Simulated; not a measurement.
# Cd4P6Cl2, a composed functional: a self-consistent calculation at fixed positions

Program: an electronic-structure code (development build), plane waves with its own PAW datasets. The cell is a known structure type with other elements put in, then strained and with its atoms displaced. It was generated, and needn't be a real material.

## Input

Lengths are in Å, energies in eV and positions fractional. Keys for the starting density, mixing and convergence are left out.

```yaml
crystal:
  lattice:
    - [4.002574, 4.582514, -0.024599]
    - [4.050225, -4.624482, 0.050705]
    - [1.496298, 0.054764, -7.551455]
  atoms:
    - { symbol: Cd, position: [0.157937, 0.846177, 0.00447] }
    - { symbol: Cd, position: [0.834561, 0.165286, 0.48385] }
    - { symbol: Cd, position: [0.659626, 0.356201, 0.885607] }
    - { symbol: Cd, position: [0.362951, 0.638835, 0.418888] }
    - { symbol: P, position: [0.173535, 0.102562, 0.663763] }
    - { symbol: P, position: [0.076443, 0.089411, 0.171247] }
    - { symbol: P, position: [0.037548, 0.439715, 0.983846] }
    - { symbol: P, position: [0.460911, 0.061994, 0.448127] }
    - { symbol: P, position: [0.422977, 0.314476, 0.241345] }
    - { symbol: P, position: [0.309328, 0.45685, 0.71521] }
    - { symbol: Cl, position: [0.619837, 0.889732, 0.908899] }
    - { symbol: Cl, position: [0.845592, 0.660583, 0.455357] }
kpoints:
  mp_grid: { grid: [3, 3, 3], shift: [0.5, 0.0, 0.5] }
magnetization:
  spin_polarized: false
scf:
  occupations: { method: gaussian, width: 0.218 }
  lower_state_search: "off"
hamiltonian:
  pseudopotentials: { kind: paw }
  xc: { exchange: { rpbe: 0.22, b88: 0.78 }, correlation: lyp }
total_charge: 1
basis:
  ecutwfc: 420
```

## Result

- Free energy: -39807.5602 eV per cell, -3317.2967 eV per atom (its zero depends on the PAW datasets)
- Energy extrapolated to zero smearing: -39807.5024 eV per cell
- Valence electrons: 123
- k-points at the start of the run: 14
- Spin: not polarised

Electrons near each atom are the smooth valence density's integral over a sphere (radii in Å: Cd 1.40, P 1.39, Cl 1.28). The spheres may overlap, only waves up to 11 Å⁻¹ are summed, and the values aren't ionic charges.

| Atom | Electrons |
|---|---|
| Cd 1 | 18.91 |
| Cd 2 | 18.73 |
| Cd 3 | 18.60 |
| Cd 4 | 18.74 |
| P 5 | 4.40 |
| P 6 | 4.55 |
| P 7 | 4.35 |
| P 8 | 4.78 |
| P 9 | 4.46 |
| P 10 | 4.46 |
| Cl 11 | 6.14 |
| Cl 12 | 6.13 |

Long-wave Fourier components of the smooth valence density, as its integral over the cell times exp(-iG·r), in electrons:

| h k l | d, Å | Re | Im |
|---|---|---|---|
| 0 0 1 | 7.556 | -3.56 | 1.35 |
| 0 1 0 | 6.037 | -0.80 | -3.92 |
| 1 0 0 | 5.957 | -3.02 | -1.30 |
| 1 0 1 | 5.076 | -8.58 | -9.47 |
| 0 1 1 | 5.062 | 14.6 | 2.74 |
| 1 -1 0 | 4.603 | -15.6 | -0.38 |
| 0 1 -1 | 4.433 | -7.19 | 8.36 |
| 1 0 -1 | 4.361 | 16.2 | -3.47 |
| 1 -1 1 | 3.960 | 8.38 | -43.5 |
| 1 1 0 | 3.952 | 48.1 | -1.20 |
| 1 -1 -1 | 3.902 | -13.7 | -38.6 |
| 1 1 1 | 3.814 | 0.66 | -3.40 |
| 0 0 2 | 3.778 | 43.2 | 33.2 |
| 1 0 2 | 3.440 | -2.17 | -15.7 |

This state isn't known to be the ground state.
